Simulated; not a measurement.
# Te2Tm2, PBE: a self-consistent calculation at fixed positions

Program: an electronic-structure code (development build), plane waves with its own PAW datasets. The cell matches entry 1540127 of the Crystallography Open Database, at 1.042 times its volume per atom.

## Input

Lengths are in Å, energies in eV and positions fractional. Keys for the starting density, mixing and convergence are left out.

```yaml
crystal:
  lattice:
    - [0.0, 6.13285817, 6.13285817]
    - [3.06642908, 0.0, 3.06642908]
    - [3.06642908, 3.06642908, 0.0]
  atoms:
    - { symbol: Te, position: [0.0, 0.0, 0.0], spin: 0.0 }
    - { symbol: Te, position: [0.5, 0.0, 0.0], spin: 0.0 }
    - { symbol: Tm, position: [0.25, 0.5, 0.5], spin: 2.0 }
    - { symbol: Tm, position: [0.75, 0.5, 0.5], spin: 2.0 }
kpoints:
  mp_grid: { grid: [3, 5, 5], shift: [0.0, 0.0, 0.0] }
magnetization:
  spin_polarized: true
scf:
  occupations: { method: fermi_dirac }
hamiltonian:
  pseudopotentials: { kind: paw }
  xc: pbe
basis:
  ecutwfc: 420
```

## Result

- Free energy: -39789.3196 eV per cell, -9947.3299 eV per atom (its zero depends on the PAW datasets)
- Energy extrapolated to zero smearing: -39789.1055 eV per cell
- Valence electrons: 78
- k-points at the start of the run: 24
- Spin: collinear
- Total spin moment of the cell: about 2.3 μB

Electrons near each atom are the smooth valence density's integral over a sphere (radii in Å: Te 1.40, Tm 1.40). The spheres may overlap, only waves up to 11 Å⁻¹ are summed, and the values aren't ionic charges. The spin moments are the program's own, from other spheres that don't overlap.

| Atom | Electrons | Spin moment, μB |
|---|---|---|
| Te 1 | 14.24 | 0.00 |
| Te 2 | 14.24 | 0.00 |
| Tm 3 | 20.89 | 1.19 |
| Tm 4 | 20.89 | 1.19 |

Long-wave Fourier components of the smooth valence density, as its integral over the cell times exp(-iG·r), in electrons:

| h k l | d, Å | Re | Im |
|---|---|---|---|
| 2 0 0 | 3.541 | -12.8 | 0.00 |
| 0 0 1 | 3.541 | -12.8 | 0.00 |
| 2 1 1 | 3.541 | -12.8 | 0.00 |
| 0 1 0 | 3.541 | -12.8 | 0.00 |
| 0 1 1 | 3.066 | 51.1 | 0.00 |
| 2 0 1 | 3.066 | 51.2 | 0.00 |
| 2 1 0 | 3.066 | 51.2 | 0.00 |
| 2 0 -1 | 2.168 | 38.4 | 0.00 |
| 2 -1 0 | 2.168 | 38.4 | 0.00 |
| 4 1 1 | 2.168 | 38.4 | 0.00 |
| 0 1 -1 | 2.168 | 38.4 | 0.00 |
| 2 1 2 | 2.168 | 38.4 | 0.00 |
| 2 2 1 | 2.168 | 38.4 | 0.00 |
| 4 0 1 | 1.849 | -11.0 | 0.00 |

This state isn't known to be the ground state. An open f shell has many self-consistent states, and a run often ends in a higher one.
